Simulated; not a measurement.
# Ru4Th2, PBE: a self-consistent calculation at fixed positions

Program: an electronic-structure code (development build), plane waves with its own PAW datasets. The cell matches entry 1537794 of the Crystallography Open Database, at 1.001 times its volume per atom.

## Input

Lengths are in Å, energies in eV and positions fractional. Keys for the starting density, mixing and convergence are left out.

```yaml
crystal:
  lattice:
    - [0.0, 3.827526, 3.827526]
    - [3.827526, 0.0, 3.827526]
    - [3.827526, 3.827526, 0.0]
  atoms:
    - { symbol: Ru, position: [0.625, 0.625, 0.625] }
    - { symbol: Ru, position: [0.125, 0.625, 0.625] }
    - { symbol: Ru, position: [0.625, 0.625, 0.125] }
    - { symbol: Ru, position: [0.625, 0.125, 0.625] }
    - { symbol: Th, position: [0.0, 0.0, 0.0] }
    - { symbol: Th, position: [0.25, 0.25, 0.25] }
kpoints:
  mp_grid: { grid: [4, 4, 4], shift: [0.0, 0.0, 0.0] }
magnetization:
  spin_polarized: false
scf:
  occupations: { method: fermi_dirac }
  lower_state_search: "off"
hamiltonian:
  pseudopotentials: { kind: paw }
  xc: pbe
basis:
  ecutwfc: 420
```

## Result

- Free energy: -49983.9290 eV per cell, -8330.6548 eV per atom (its zero depends on the PAW datasets)
- Energy extrapolated to zero smearing: -49983.8217 eV per cell
- Valence electrons: 88
- k-points at the start of the run: 8
- Spin: not polarised

Electrons near each atom are the smooth valence density's integral over a sphere (radii in Å: Ru 1.40, Th 1.40). The spheres may overlap, only waves up to 11 Å⁻¹ are summed, and the values aren't ionic charges.

| Atom | Electrons |
|---|---|
| Ru 1 | 15.26 |
| Ru 2 | 15.26 |
| Ru 3 | 15.26 |
| Ru 4 | 15.26 |
| Th 5 | 8.73 |
| Th 6 | 8.73 |

Long-wave Fourier components of the smooth valence density, as its integral over the cell times exp(-iG·r), in electrons:

| h k l | d, Å | Re | Im |
|---|---|---|---|
| 1 1 1 | 4.420 | -10.8 | -10.8 |
| 0 0 1 | 4.420 | -10.8 | 10.8 |
| 0 1 0 | 4.420 | -10.8 | 10.8 |
| 1 0 0 | 4.420 | -10.8 | 10.8 |
| 1 1 2 | 2.707 | 5.91 | 0.00 |
| 1 2 1 | 2.707 | 5.91 | 0.00 |
| 1 -1 0 | 2.707 | 5.91 | 0.00 |
| 2 1 1 | 2.707 | 5.91 | 0.00 |
| 0 1 -1 | 2.707 | 5.91 | 0.00 |
| 1 0 -1 | 2.707 | 5.91 | 0.00 |
| 0 2 1 | 2.308 | 12.0 | 12.0 |
| 1 2 2 | 2.308 | 12.0 | -12.0 |
| 2 0 1 | 2.308 | 12.0 | 12.0 |
| 2 1 2 | 2.308 | 12.0 | -12.0 |

This state isn't known to be the ground state.
